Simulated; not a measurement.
# BrI2OLi6, revPBE: a self-consistent calculation at fixed positions

Program: an electronic-structure code (development build), plane waves with its own PAW datasets. The cell is a known structure type with other elements put in, at an estimated volume. It was generated, and needn't be a real material.

## Input

Lengths are in Å, energies in eV and positions fractional. Keys for the starting density, mixing and convergence are left out.

```yaml
crystal:
  lattice:
    - [0.0, 4.633556, 4.633556]
    - [4.633556, 0.0, 4.633556]
    - [4.633556, 4.633556, 0.0]
  atoms:
    - { symbol: Br, position: [0.0, 0.0, 0.0] }
    - { symbol: I, position: [0.75, 0.75, 0.75] }
    - { symbol: I, position: [0.25, 0.25, 0.25] }
    - { symbol: O, position: [0.5, 0.5, 0.5] }
    - { symbol: Li, position: [0.6834, 0.3166, 0.6834] }
    - { symbol: Li, position: [0.6834, 0.3166, 0.3166] }
    - { symbol: Li, position: [0.3166, 0.6834, 0.3166] }
    - { symbol: Li, position: [0.3166, 0.6834, 0.6834] }
    - { symbol: Li, position: [0.6834, 0.6834, 0.3166] }
    - { symbol: Li, position: [0.3166, 0.3166, 0.6834] }
kpoints:
  mp_grid: { grid: [4, 4, 4], shift: [0.0, 0.0, 0.0] }
magnetization:
  spin_polarized: false
scf:
  occupations: { method: fermi_dirac }
  lower_state_search: "off"
hamiltonian:
  pseudopotentials: { kind: paw }
  xc: revpbe
basis:
  ecutwfc: 420
```

## Result

- Free energy: -19634.3380 eV per cell, -1963.4338 eV per atom (its zero depends on the PAW datasets)
- Energy extrapolated to zero smearing: -19634.2896 eV per cell
- Valence electrons: 65
- k-points at the start of the run: 8
- Spin: not polarised

Electrons near each atom are the smooth valence density's integral over a sphere (radii in Å: Br 1.40, I 1.40, O 0.95, Li 1.40). The spheres may overlap, only waves up to 11 Å⁻¹ are summed, and the values aren't ionic charges.

| Atom | Electrons |
|---|---|
| Br 1 | 6.11 |
| I 2 | 15.09 |
| I 3 | 15.09 |
| O 4 | 5.93 |
| Li 5 | 3.46 |
| Li 6 | 3.46 |
| Li 7 | 3.46 |
| Li 8 | 3.46 |
| Li 9 | 3.46 |
| Li 10 | 3.46 |

Long-wave Fourier components of the smooth valence density, as its integral over the cell times exp(-iG·r), in electrons:

| h k l | d, Å | Re | Im |
|---|---|---|---|
| 0 1 0 | 5.350 | -6.06 | 0.00 |
| 1 0 0 | 5.350 | -6.06 | 0.00 |
| 1 1 1 | 5.350 | -6.06 | 0.00 |
| 0 0 1 | 5.350 | -6.06 | 0.00 |
| 0 1 1 | 4.634 | -10.4 | 0.00 |
| 1 0 1 | 4.634 | -10.4 | 0.00 |
| 1 1 0 | 4.634 | -10.4 | 0.00 |
| 1 -1 0 | 3.276 | 28.8 | 0.00 |
| 0 1 -1 | 3.276 | 28.8 | 0.00 |
| 1 0 -1 | 3.276 | 28.8 | 0.00 |
| 1 2 1 | 3.276 | 28.8 | 0.00 |
| 2 1 1 | 3.276 | 28.8 | 0.00 |
| 1 1 2 | 3.276 | 28.8 | 0.00 |
| 0 1 2 | 2.794 | -1.53 | 0.00 |

This state isn't known to be the ground state.
